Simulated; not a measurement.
# SiCo2Mn, HSE06: a self-consistent calculation at fixed positions

Program: an electronic-structure code (development build), plane waves with its own PAW datasets. The cell is strained, with displaced atoms. It was generated, and needn't be a real material.

## Input

Lengths are in Å, energies in eV and positions fractional. Keys for the starting density, mixing and convergence are left out.

```yaml
crystal:
  lattice:
    - [-0.026273, 2.82005, 2.787474]
    - [2.765345, 0.002764, 2.758437]
    - [2.76908, 2.794748, -0.000971]
  atoms:
    - { symbol: Si, position: [0.443004, 0.498569, 0.483329] }
    - { symbol: Co, position: [0.283424, 0.240293, 0.279229], spin: 3.0 }
    - { symbol: Co, position: [0.839006, 0.710149, 0.743618], spin: 3.0 }
    - { symbol: Mn, position: [0.973498, 0.045542, 0.96536], spin: 4.5 }
kpoints:
  mp_grid: { grid: [3, 3, 3], shift: [0, 0, 0] }
magnetization:
  spin_polarized: true
scf:
  occupations: { method: fermi_dirac }
hamiltonian:
  pseudopotentials: { kind: paw }
  xc: hse06
basis:
  ecutwfc: 420
```

## Result

The hybrid ran on the mesh above. Its free energy and density were then corrected to a 6×6×6 mesh, by adding the change that a PBE run showed between the two meshes.

- Free energy: -14781.7763 eV per cell, -3695.4441 eV per atom (its zero depends on the PAW datasets)
- Valence electrons: 53
- k-points at the start of the run: 14
- Spin: collinear
- Total spin moment of the cell: about 5.4 μB

Electrons near each atom are the smooth valence density's integral over a sphere (radii in Å: Si 1.40, Co 1.39, Mn 1.40). The spheres may overlap, only waves up to 11 Å⁻¹ are summed, and the values aren't ionic charges. The spin moments are the program's own, from other spheres that don't overlap.

| Atom | Electrons | Spin moment, μB |
|---|---|---|
| Si 1 | 4.55 | -0.08 |
| Co 2 | 17.49 | 1.17 |
| Co 3 | 17.56 | 1.08 |
| Mn 4 | 15.20 | 3.22 |

Long-wave Fourier components of the smooth valence density, as the integral over the cell of the density times exp(-iG·r), in electrons:

| h k l | d, Å | Re | Im |
|---|---|---|---|
| 1 0 0 | 3.249 | 13.8 | -0.42 |
| 0 0 1 | 3.210 | 6.34 | 2.44 |
| 1 1 1 | 3.208 | 10.5 | 0.18 |
| 0 1 0 | 3.204 | 6.61 | -3.47 |
| 1 0 1 | 2.806 | -11.9 | 15.1 |
| 0 1 1 | 2.780 | -13.0 | -2.59 |
| 1 1 0 | 2.773 | -13.0 | 4.72 |
| 1 -1 0 | 1.983 | 22.3 | -6.16 |
| 2 1 1 | 1.982 | 21.6 | -9.97 |
| 1 0 -1 | 1.974 | 24.6 | -5.96 |
| 1 1 2 | 1.967 | 24.3 | -4.51 |
| 0 1 -1 | 1.963 | 24.8 | 0.71 |
| 1 2 1 | 1.953 | 25.5 | -4.06 |
| 2 0 1 | 1.699 | 2.95 | 6.20 |

This state isn't known to be the ground state. The atoms' spin moments are those before the correction to the finer mesh.
